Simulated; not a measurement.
# CrCo, LDA: a self-consistent calculation at fixed positions

Program: an electronic-structure code (development build), plane waves with its own PAW datasets. The cell is a known structure type with other elements put in, at an estimated volume, with no exact symmetry. It was generated, and needn't be a real material.

## Input

Lengths are in Å, energies in eV and positions fractional. Keys for the starting density, mixing and convergence are left out.

```yaml
crystal:
  lattice:
    - [3.66262388, 1.691964, 1.7874808]
    - [1.88419495, 3.37371177, 1.85888835]
    - [1.94552065, 1.64110363, 3.55142259]
  atoms:
    - { symbol: Cr, position: [0.989554171, 0.979291503, 0.037840735], spin: 2.27, spin_axis: [-0.41093, -0.43895, -0.79904] }
    - { symbol: Co, position: [0.457741997, 0.566126729, 0.465841588], spin: 2.27, spin_axis: [-0.60428, 0.52216, -0.60183] }
kpoints:
  mp_grid: { grid: [8, 9, 8], shift: [0.5, 0.5, 0.5] }
magnetization:
  noncollinear: true
  spin_orbit: false
scf:
  occupations: { method: fermi_dirac }
hamiltonian:
  pseudopotentials: { kind: paw }
  xc: lda
basis:
  ecutwfc: 420
```

## Result

The moments were held by a constraint that the input above leaves out: spin_locking {"lock_directions": true}.

- Free energy: -8385.6115 eV per cell, -4192.8058 eV per atom (its zero depends on the PAW datasets)
- Energy extrapolated to zero smearing: -8385.5659 eV per cell
- Valence electrons: 31
- k-points at the start of the run: 288
- Spin: spinor wavefunctions, with every site's spin moment under 0.01 μB

Electrons near each atom are the smooth valence density's integral over a sphere (radii in Å: Cr 1.40, Co 1.39). The spheres may overlap, only waves up to 11 Å⁻¹ are summed, and the values aren't ionic charges.

| Atom | Electrons |
|---|---|
| Cr 1 | 14.15 |
| Co 2 | 17.32 |

Long-wave Fourier components of the smooth valence density, as its integral over the cell times exp(-iG·r), in electrons:

| h k l | d, Å | Re | Im |
|---|---|---|---|
| 1 1 1 | 4.117 | -3.17 | -1.40 |
| 1 0 0 | 2.117 | -2.72 | -2.18 |
| 0 0 1 | 2.087 | -3.01 | -3.73 |
| 2 2 2 | 2.058 | 16.4 | 0.69 |
| 0 1 0 | 2.053 | -2.25 | 4.80 |
| 1 0 1 | 2.018 | 15.0 | 3.30 |
| 0 1 1 | 1.993 | 15.8 | -2.59 |
| 1 1 0 | 1.993 | 15.8 | -0.15 |
| 2 1 1 | 1.788 | 13.8 | 2.91 |
| 1 1 2 | 1.753 | 13.4 | 0.78 |
| 1 2 1 | 1.698 | 12.9 | -2.31 |
| 2 1 2 | 1.640 | -1.70 | -5.11 |
| 2 2 1 | 1.597 | -2.69 | 1.37 |
| 1 2 2 | 1.585 | -2.63 | 0.28 |
